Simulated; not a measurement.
# Er2Sn2Pd4, a composed functional: a self-consistent calculation at fixed positions

Program: an electronic-structure code (development build), plane waves with its own PAW datasets. The cell is strained, with displaced atoms. It was generated, and needn't be a real material.

## Input

Lengths are in Å, energies in eV and positions fractional. Keys for the starting density, mixing and convergence are left out.

```yaml
crystal:
  lattice:
    - [-3.363666, 0.002081, 3.35486]
    - [3.368514, 0.020054, 3.359708]
    - [0.017973, 6.677531, 0.022135]
  atoms:
    - { symbol: Er, position: [0.969089, 0.94561, 0.970581] }
    - { symbol: Er, position: [0.495227, 0.474958, 0.481515] }
    - { symbol: Sn, position: [0.986671, 0.010862, 0.527131] }
    - { symbol: Sn, position: [0.491973, 0.487634, 0.999798] }
    - { symbol: Pd, position: [0.991657, 0.490481, 0.222967] }
    - { symbol: Pd, position: [0.519664, 0.012736, 0.758105] }
    - { symbol: Pd, position: [0.995377, 0.481071, 0.773917] }
    - { symbol: Pd, position: [0.531923, 0.018088, 0.264919] }
kpoints:
  mp_grid: { grid: [4, 4, 3], shift: [0.5, 0.5, 0.0] }
magnetization:
  spin_polarized: false
scf:
  occupations: { method: fermi_dirac }
  lower_state_search: standard
hamiltonian:
  pseudopotentials: { kind: paw }
  xc: { exchange: r2scan, correlation: pbe }
basis:
  ecutwfc: 500
```

## Result

- Free energy: -64212.3041 eV per cell, -8026.5380 eV per atom (its zero depends on the PAW datasets)
- Energy extrapolated to zero smearing: -64211.8895 eV per cell
- Valence electrons: 144
- k-points at the start of the run: 24
- Spin: not polarised

Electrons near each atom are the smooth valence density's integral over a sphere (radii in Å: Er 1.40, Sn 1.40, Pd 1.40). The spheres may overlap, only waves up to 11 Å⁻¹ are summed, and the values aren't ionic charges.

| Atom | Electrons |
|---|---|
| Er 1 | 20.24 |
| Er 2 | 20.08 |
| Sn 3 | 12.34 |
| Sn 4 | 12.36 |
| Pd 5 | 17.37 |
| Pd 6 | 17.47 |
| Pd 7 | 17.47 |
| Pd 8 | 17.37 |

Long-wave Fourier components of the smooth valence density, as the integral over the cell of the density times exp(-iG·r), in electrons:

| h k l | d, Å | Re | Im |
|---|---|---|---|
| 0 0 1 | 6.677 | 4.51 | 3.55 |
| 0 1 0 | 4.757 | -0.81 | -3.95 |
| 1 0 0 | 4.751 | 0.07 | 9.43 |
| 0 1 1 | 3.890 | 6.50 | 14.4 |
| 1 0 1 | 3.873 | 18.7 | 8.85 |
| 1 0 -1 | 3.869 | 17.6 | -4.07 |
| 0 1 -1 | 3.859 | 8.27 | 1.13 |
| 1 -1 0 | 3.366 | -2.15 | -0.26 |
| 1 1 0 | 3.357 | -3.27 | 15.4 |
| 0 0 2 | 3.339 | -2.27 | 9.43 |
| 1 -1 -1 | 3.012 | -2.71 | -3.88 |
| 1 1 1 | 3.007 | -4.52 | 6.53 |
| 1 -1 1 | 2.999 | -3.70 | 0.74 |
| 1 1 -1 | 2.991 | -5.65 | 3.12 |

This state isn't known to be the ground state. Spin polarisation was switched off, and a magnetic state may lie much lower.
